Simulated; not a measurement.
# Ni3Se2Cs2, PBE: a self-consistent calculation at fixed positions

Program: an electronic-structure code (development build), plane waves with its own PAW datasets. The cell is a known structure type with other elements put in, at an estimated volume. It was generated, and needn't be a real material.

## Input

Lengths are in Å, energies in eV and positions fractional. Keys for the starting density, mixing and convergence are left out.

```yaml
crystal:
  lattice:
    - [2.93408, 5.08197, 0.0]
    - [-2.93408, 5.08197, 0.0]
    - [0.0, -3.38798, 4.975195]
  atoms:
    - { symbol: Ni, position: [0.0, 0.0, 0.5] }
    - { symbol: Ni, position: [0.5, 0.0, 0.5] }
    - { symbol: Ni, position: [0.0, 0.5, 0.5] }
    - { symbol: Se, position: [0.2809, 0.2809, 0.8427] }
    - { symbol: Se, position: [0.7191, 0.7191, 0.1573] }
    - { symbol: Cs, position: [0.5, 0.5, 0.5] }
    - { symbol: Cs, position: [0.0, 0.0, 0.0] }
kpoints:
  mp_grid: { grid: [4, 4, 4], shift: [0.0, 0.0, 0.5] }
magnetization:
  spin_polarized: false
scf:
  occupations: { method: gaussian, width: 0.2203 }
  lower_state_search: "off"
hamiltonian:
  pseudopotentials: { kind: paw }
  xc: pbe
basis:
  ecutwfc: 420
```

## Result

- Free energy: -39798.5187 eV per cell, -5685.5027 eV per atom (its zero depends on the PAW datasets)
- Energy extrapolated to zero smearing: -39798.4392 eV per cell
- Valence electrons: 104
- k-points at the start of the run: 10
- Spin: not polarised

Electrons near each atom are the smooth valence density's integral over a sphere (radii in Å: Ni 1.38, Se 1.40, Cs 1.40). The spheres may overlap, only waves up to 11 Å⁻¹ are summed, and the values aren't ionic charges.

| Atom | Electrons |
|---|---|
| Ni 1 | 17.57 |
| Ni 2 | 17.57 |
| Ni 3 | 17.57 |
| Se 4 | 15.16 |
| Se 5 | 15.16 |
| Cs 6 | 6.83 |
| Cs 7 | 6.78 |

Long-wave Fourier components of the smooth valence density, as its integral over the cell times exp(-iG·r), in electrons:

| h k l | d, Å | Re | Im |
|---|---|---|---|
| 0 0 1 | 4.975 | -33.2 | 0.00 |
| 0 1 0 | 4.811 | 10.8 | 0.00 |
| 1 0 0 | 4.811 | 10.8 | 0.00 |
| 1 1 -1 | 4.811 | 10.8 | 0.00 |
| 0 1 -1 | 4.200 | -29.5 | 0.00 |
| 1 0 -1 | 4.200 | -29.5 | 0.00 |
| 1 1 0 | 4.200 | -29.5 | 0.00 |
| 0 1 1 | 3.008 | 7.85 | 0.00 |
| 1 0 1 | 3.008 | 7.85 | 0.00 |
| 1 1 -2 | 3.008 | 7.85 | 0.00 |
| 1 2 -1 | 2.934 | 13.5 | 0.00 |
| 1 -1 0 | 2.934 | 13.5 | 0.00 |
| 2 1 -1 | 2.934 | 13.5 | 0.00 |
| 0 1 -2 | 2.574 | -3.60 | 0.00 |

This state isn't known to be the ground state.
